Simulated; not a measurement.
# Tb8Ti4, r2SCAN: a self-consistent calculation at fixed positions

Program: an electronic-structure code (development build), plane waves with its own PAW datasets. The cell is a slab in vacuum. It was generated, and needn't be a real material.

## Input

Lengths are in Å, energies in eV and positions fractional. Keys for the starting density, mixing and convergence are left out.

```yaml
crystal:
  lattice:
    - [11.787376, 0.0, 0.0]
    - [-0.657482, 5.649956, 0.0]
    - [0.0, 0.0, 10.903044]
  atoms:
    - { symbol: Tb, position: [0.94694, 0.47876, 0.203477] }
    - { symbol: Tb, position: [0.39922, 0.087862, 0.01664] }
    - { symbol: Tb, position: [0.835921, 0.929287, 0.103274] }
    - { symbol: Tb, position: [0.39052, 0.344093, 0.290681] }
    - { symbol: Tb, position: [0.213979, 0.532724, 0.055546] }
    - { symbol: Tb, position: [0.126433, 0.019637, 0.174589] }
    - { symbol: Tb, position: [0.569639, 0.886214, 0.257942] }
    - { symbol: Tb, position: [0.65484, 0.396555, 0.138534] }
    - { symbol: Ti, position: [0.767334, 0.190218, 0.333712] }
    - { symbol: Ti, position: [0.328926, 0.827724, 0.246157] }
    - { symbol: Ti, position: [0.767688, 0.712233, 0.332933] }
    - { symbol: Ti, position: [0.454352, 0.581015, 0.071455] }
kpoints:
  mp_grid: { grid: [2, 3, 1], shift: [0.5, 0.5, 0.0] }
magnetization:
  spin_polarized: false
scf:
  occupations: { method: fermi_dirac }
  lower_state_search: standard
hamiltonian:
  pseudopotentials: { kind: paw }
  xc: r2scan
basis:
  ecutwfc: 500
```

## Result

- Free energy: -89613.4967 eV per cell, -7467.7914 eV per atom (its zero depends on the PAW datasets)
- Energy extrapolated to zero smearing: -89612.8315 eV per cell
- Valence electrons: 200
- k-points at the start of the run: 3
- Spin: not polarised

Electrons near each atom are the smooth valence density's integral over a sphere (radii in Å: Tb 1.40, Ti 1.40). The spheres may overlap, only waves up to 11 Å⁻¹ are summed, and the values aren't ionic charges.

| Atom | Electrons |
|---|---|
| Tb 1 | 16.90 |
| Tb 2 | 16.90 |
| Tb 3 | 16.89 |
| Tb 4 | 16.92 |
| Tb 5 | 16.92 |
| Tb 6 | 16.87 |
| Tb 7 | 17.07 |
| Tb 8 | 17.01 |
| Ti 9 | 10.82 |
| Ti 10 | 10.93 |
| Ti 11 | 10.84 |
| Ti 12 | 10.98 |

Long-wave Fourier components of the smooth valence density, as its integral over the cell times exp(-iG·r), in electrons:

| h k l | d, Å | Re | Im |
|---|---|---|---|
| 1 0 0 | 11.708 | -26.2 | 0.83 |
| 0 0 1 | 10.903 | 68.3 | -139 |
| 1 0 1 | 7.979 | 6.19 | -8.40 |
| 1 0 -1 | 7.979 | -18.2 | -33.0 |
| 2 0 0 | 5.854 | -14.3 | 23.5 |
| 0 1 0 | 5.650 | -0.01 | -0.27 |
| 0 0 2 | 5.452 | -37.5 | -48.5 |
| 1 -1 0 | 5.336 | 2.91 | -1.76 |
| 2 0 1 | 5.158 | 10.2 | 13.0 |
| 2 0 -1 | 5.158 | -8.22 | -1.99 |
| 0 1 1 | 5.016 | 0.16 | 0.22 |
| 0 1 -1 | 5.016 | -4.46 | -0.64 |
| 1 0 2 | 4.942 | -10.2 | -30.9 |
| 1 0 -2 | 4.942 | 5.75 | -5.14 |

This state isn't known to be the ground state.
